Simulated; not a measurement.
# Hg2AlGd2, PBE: a self-consistent calculation at fixed positions

Program: an electronic-structure code (development build), plane waves with its own PAW datasets. The cell is a known structure type with other elements put in, then strained and with its atoms displaced. It was generated, and needn't be a real material.

## Input

Lengths are in Å, energies in eV and positions fractional. Keys for the starting density, mixing and convergence are left out.

```yaml
crystal:
  lattice:
    - [-2.252616, 2.986771, 4.605854]
    - [4.393673, -0.029417, -0.034637]
    - [2.213141, 2.993721, -4.629303]
  atoms:
    - { symbol: Hg, position: [0.714043, 0.494837, 0.732671] }
    - { symbol: Hg, position: [0.291463, 0.464661, 0.326239] }
    - { symbol: Al, position: [0.957713, 0.985692, 0.983537] }
    - { symbol: Gd, position: [0.284775, 0.809586, 0.642971] }
    - { symbol: Gd, position: [0.673318, 0.202182, 0.296998] }
kpoints:
  mp_grid: { grid: [4, 5, 4], shift: [0.5, 0.0, 0.5] }
magnetization:
  spin_polarized: true
scf:
  occupations: { method: cold, width: 0.0216 }
hamiltonian:
  pseudopotentials: { kind: paw }
  xc: pbe
basis:
  ecutwfc: 420
```

## Result

- Free energy: -46829.2577 eV per cell, -9365.8515 eV per atom (its zero depends on the PAW datasets)
- Energy extrapolated to zero smearing: -46829.2577 eV per cell
- Valence electrons: 79
- k-points at the start of the run: 40
- Spin: collinear
- Total spin moment of the cell: about 14.8 μB

Electrons near each atom are the smooth valence density's integral over a sphere (radii in Å: Hg 1.40, Al 1.40, Gd 1.40). The spheres may overlap, only waves up to 11 Å⁻¹ are summed, and the values aren't ionic charges. The spin moments are the program's own, from other spheres that don't overlap.

| Atom | Electrons | Spin moment, μB |
|---|---|---|
| Hg 1 | 18.94 | 0.01 |
| Hg 2 | 18.94 | 0.02 |
| Al 3 | 2.00 | -0.02 |
| Gd 4 | 15.79 | 6.98 |
| Gd 5 | 15.70 | 7.06 |

Long-wave Fourier components of the smooth valence density, as its integral over the cell times exp(-iG·r), in electrons:

| h k l | d, Å | Re | Im |
|---|---|---|---|
| 0 0 1 | 5.032 | -20.9 | -0.54 |
| 1 0 0 | 4.995 | -16.1 | -0.70 |
| 1 0 -1 | 4.600 | 14.9 | 6.74 |
| 1 -1 -1 | 3.989 | -16.8 | -1.38 |
| 0 1 0 | 3.940 | -20.1 | -4.00 |
| 1 -1 0 | 3.563 | -13.1 | -5.19 |
| 0 1 1 | 3.518 | -16.5 | -3.66 |
| 1 0 1 | 2.990 | -1.06 | 11.0 |
| 2 -1 -1 | 2.828 | 20.0 | 1.70 |
| 1 -1 -2 | 2.818 | 16.7 | -0.96 |
| 0 1 -1 | 2.806 | 21.8 | -0.22 |
| 1 1 0 | 2.771 | 18.5 | 1.87 |
| 1 0 -2 | 2.738 | 10.9 | -7.14 |
| 2 0 -1 | 2.720 | 13.5 | 0.75 |

This state isn't known to be the ground state.
